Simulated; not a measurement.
# PtLu, r2SCAN: a self-consistent calculation at fixed positions

Program: an electronic-structure code (development build), plane waves with its own PAW datasets. The cell is a known structure type with other elements put in, at an estimated volume. It was generated, and needn't be a real material.

## Input

Lengths are in Å, energies in eV and positions fractional. Keys for the starting density, mixing and convergence are left out.

```yaml
crystal:
  lattice:
    - [3.3534, 0.0, 0.0]
    - [0.0, 3.3534, 0.0]
    - [0.0, 0.0, 3.3534]
  atoms:
    - { symbol: Pt, position: [0.5, 0.5, 0.5] }
    - { symbol: Lu, position: [0.0, 0.0, 0.0] }
kpoints:
  mp_grid: { grid: [5, 5, 5], shift: [0.0, 0.0, 0.0] }
magnetization:
  spin_polarized: false
scf:
  occupations: { method: gaussian, width: 0.0156 }
  lower_state_search: "off"
hamiltonian:
  pseudopotentials: { kind: paw }
  xc: r2scan
basis:
  ecutwfc: 500
```

## Result

- Free energy: -27283.0094 eV per cell, -13641.5047 eV per atom (its zero depends on the PAW datasets)
- Energy extrapolated to zero smearing: -27283.0086 eV per cell
- Valence electrons: 43
- k-points at the start of the run: 10
- Spin: not polarised

Electrons near each atom are the smooth valence density's integral over a sphere (radii in Å: Pt 1.40, Lu 1.40). The spheres may overlap, only waves up to 11 Å⁻¹ are summed, and the values aren't ionic charges.

| Atom | Electrons |
|---|---|
| Pt 1 | 17.16 |
| Lu 2 | 23.02 |

Long-wave Fourier components of the smooth valence density, as the integral over the cell of the density times exp(-iG·r), in electrons:

| h k l | d, Å | Re | Im |
|---|---|---|---|
| 0 0 1 | 3.353 | 6.24 | 0.00 |
| 0 1 0 | 3.353 | 6.24 | 0.00 |
| 1 0 0 | 3.353 | 6.24 | 0.00 |
| 0 1 1 | 2.371 | 22.9 | 0.00 |
| 0 1 -1 | 2.371 | 22.9 | 0.00 |
| 1 0 1 | 2.371 | 22.9 | 0.00 |
| 1 0 -1 | 2.371 | 22.9 | 0.00 |
| 1 1 0 | 2.371 | 22.9 | 0.00 |
| 1 -1 0 | 2.371 | 22.9 | 0.00 |
| 1 1 1 | 1.936 | 6.25 | 0.00 |
| 1 1 -1 | 1.936 | 6.25 | 0.00 |
| 1 -1 1 | 1.936 | 6.25 | 0.00 |
| 1 -1 -1 | 1.936 | 6.25 | 0.00 |
| 0 0 2 | 1.677 | 14.6 | 0.00 |

This state isn't known to be the ground state.
